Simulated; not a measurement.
# DyC2Rh, r2SCAN: a self-consistent calculation at fixed positions

Program: an electronic-structure code (development build), plane waves with its own PAW datasets. The cell is a known structure type with other elements put in, at an estimated volume. It was generated, and needn't be a real material.

## Input

Lengths are in Å, energies in eV and positions fractional. Keys for the starting density, mixing and convergence are left out.

```yaml
crystal:
  lattice:
    - [-3.61419449, 0.0, 0.0]
    - [0.0, -2.28430909, 3.06168686]
    - [0.0, 2.28430909, 3.06168686]
  atoms:
    - { symbol: Dy, position: [0.0, 0.0, 0.0] }
    - { symbol: C, position: [0.5, 0.145, 0.453] }
    - { symbol: C, position: [0.5, 0.453, 0.145] }
    - { symbol: Rh, position: [0.5, 0.622, 0.622] }
kpoints:
  mp_grid: { grid: [5, 5, 5], shift: [0.0, 0.5, 0.5] }
magnetization:
  spin_polarized: false
scf:
  occupations: { method: cold, width: 0.2478 }
  lower_state_search: standard
hamiltonian:
  pseudopotentials: { kind: paw }
  xc: r2scan
basis:
  ecutwfc: 500
```

## Result

- Free energy: -17533.1846 eV per cell, -4383.2962 eV per atom (its zero depends on the PAW datasets)
- Energy extrapolated to zero smearing: -17533.1359 eV per cell
- Valence electrons: 45
- k-points at the start of the run: 27
- Spin: not polarised

Electrons near each atom are the smooth valence density's integral over a sphere (radii in Å: Dy 1.40, C 1.06, Rh 1.40). The spheres may overlap, only waves up to 11 Å⁻¹ are summed, and the values aren't ionic charges.

| Atom | Electrons |
|---|---|
| Dy 1 | 17.95 |
| C 2 | 4.32 |
| C 3 | 4.32 |
| Rh 4 | 17.13 |

Long-wave Fourier components of the smooth valence density, as its integral over the cell times exp(-iG·r), in electrons:

| h k l | d, Å | Re | Im |
|---|---|---|---|
| 0 0 1 | 3.662 | 4.48 | 5.62 |
| 0 1 0 | 3.662 | 4.48 | 5.62 |
| 1 0 0 | 3.614 | -3.56 | 0.00 |
| 0 1 1 | 3.062 | 9.25 | -8.18 |
| 1 0 1 | 2.572 | 18.5 | -4.31 |
| 1 0 -1 | 2.572 | 18.5 | 4.31 |
| 1 1 0 | 2.572 | 18.5 | -4.31 |
| 1 -1 0 | 2.572 | 18.5 | 4.31 |
| 1 1 1 | 2.336 | 12.7 | 6.31 |
| 1 -1 -1 | 2.336 | 12.7 | -6.31 |
| 0 1 -1 | 2.284 | 16.9 | 0.00 |
| 1 1 -1 | 1.931 | 2.86 | 0.00 |
| 1 -1 1 | 1.931 | 2.86 | 0.00 |
| 0 1 2 | 1.864 | 12.7 | 5.11 |

This state isn't known to be the ground state.
